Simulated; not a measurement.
# Ni2As4Mg8, r2SCAN: a self-consistent calculation at fixed positions

Program: an electronic-structure code (development build), plane waves with its own PAW datasets. The cell is a slab in vacuum. It was generated, and needn't be a real material.

## Input

Lengths are in Å, energies in eV and positions fractional. Keys for the starting density, mixing and convergence are left out.

```yaml
crystal:
  lattice:
    - [5.91123, 0.0, 0.0]
    - [-2.595769, 5.719052, 0.0]
    - [0.0, 0.0, 22.89057952]
  atoms:
    - { symbol: Ni, position: [0.521136, 0.090319, 0.42865306] }
    - { symbol: Ni, position: [0.610543, 0.250682, 0.56910348] }
    - { symbol: As, position: [0.819786, 0.561797, 0.3899947] }
    - { symbol: As, position: [0.847821, 0.700388, 0.53536919] }
    - { symbol: As, position: [0.283364, 0.589813, 0.46770422] }
    - { symbol: As, position: [0.357003, 0.75067, 0.61137095] }
    - { symbol: Mg, position: [0.535461, 0.407246, 0.4800774] }
    - { symbol: Mg, position: [0.595918, 0.543988, 0.6286682] }
    - { symbol: Mg, position: [0.544596, 0.753548, 0.3713318] }
    - { symbol: Mg, position: [0.615888, 0.922937, 0.51808532] }
    - { symbol: Mg, position: [0.968683, 0.27961, 0.40907574] }
    - { symbol: Mg, position: [0.041495, 0.460435, 0.55488105] }
    - { symbol: Mg, position: [0.101943, 0.866941, 0.44634733] }
    - { symbol: Mg, position: [0.163976, 0.008247, 0.5875904] }
kpoints:
  mp_grid: { grid: [4, 3, 1], shift: [0.5, 0.0, 0.0] }
magnetization:
  spin_polarized: false
scf:
  occupations: { method: fermi_dirac }
  lower_state_search: "off"
hamiltonian:
  pseudopotentials: { kind: paw }
  xc: r2scan
efield:
  axis: 3
  dipole_correction: true
  amplitude: 0.07
basis:
  ecutwfc: 500
```

## Result

- Free energy: -46553.9985 eV per cell, -3325.2856 eV per atom (its zero depends on the PAW datasets)
- Energy extrapolated to zero smearing: -46553.8577 eV per cell
- Valence electrons: 176
- k-points at the start of the run: 6
- Spin: not polarised

Electrons near each atom are the smooth valence density's integral over a sphere (radii in Å: Ni 1.38, As 1.40, Mg 1.40). The spheres may overlap, only waves up to 11 Å⁻¹ are summed, and the values aren't ionic charges.

| Atom | Electrons |
|---|---|
| Ni 1 | 17.63 |
| Ni 2 | 17.70 |
| As 3 | 14.31 |
| As 4 | 14.65 |
| As 5 | 14.55 |
| As 6 | 14.31 |
| Mg 7 | 9.64 |
| Mg 8 | 9.15 |
| Mg 9 | 8.98 |
| Mg 10 | 9.40 |
| Mg 11 | 9.17 |
| Mg 12 | 9.49 |
| Mg 13 | 9.38 |
| Mg 14 | 9.16 |

Long-wave Fourier components of the smooth valence density, as its integral over the cell times exp(-iG·r), in electrons:

| h k l | d, Å | Re | Im |
|---|---|---|---|
| 0 0 1 | 22.891 | -153 | -0.09 |
| 0 0 2 | 11.445 | 95.4 | 0.05 |
| 0 0 3 | 7.630 | -28.2 | 0.19 |
| 0 0 4 | 5.723 | -22.9 | -0.60 |
| 0 1 0 | 5.719 | -17.0 | 18.3 |
| 0 1 1 | 5.548 | 11.8 | -14.2 |
| 0 1 -1 | 5.548 | 15.1 | -13.1 |
| 1 0 0 | 5.383 | -28.9 | 14.0 |
| 1 0 1 | 5.240 | 31.0 | -16.9 |
| 1 0 -1 | 5.240 | 16.0 | -5.96 |
| 0 1 2 | 5.116 | -2.55 | 4.19 |
| 0 1 -2 | 5.116 | -8.14 | 2.19 |
| 1 -1 0 | 5.114 | -24.9 | -18.8 |
| 1 -1 1 | 4.991 | 26.0 | 20.4 |

This state isn't known to be the ground state.
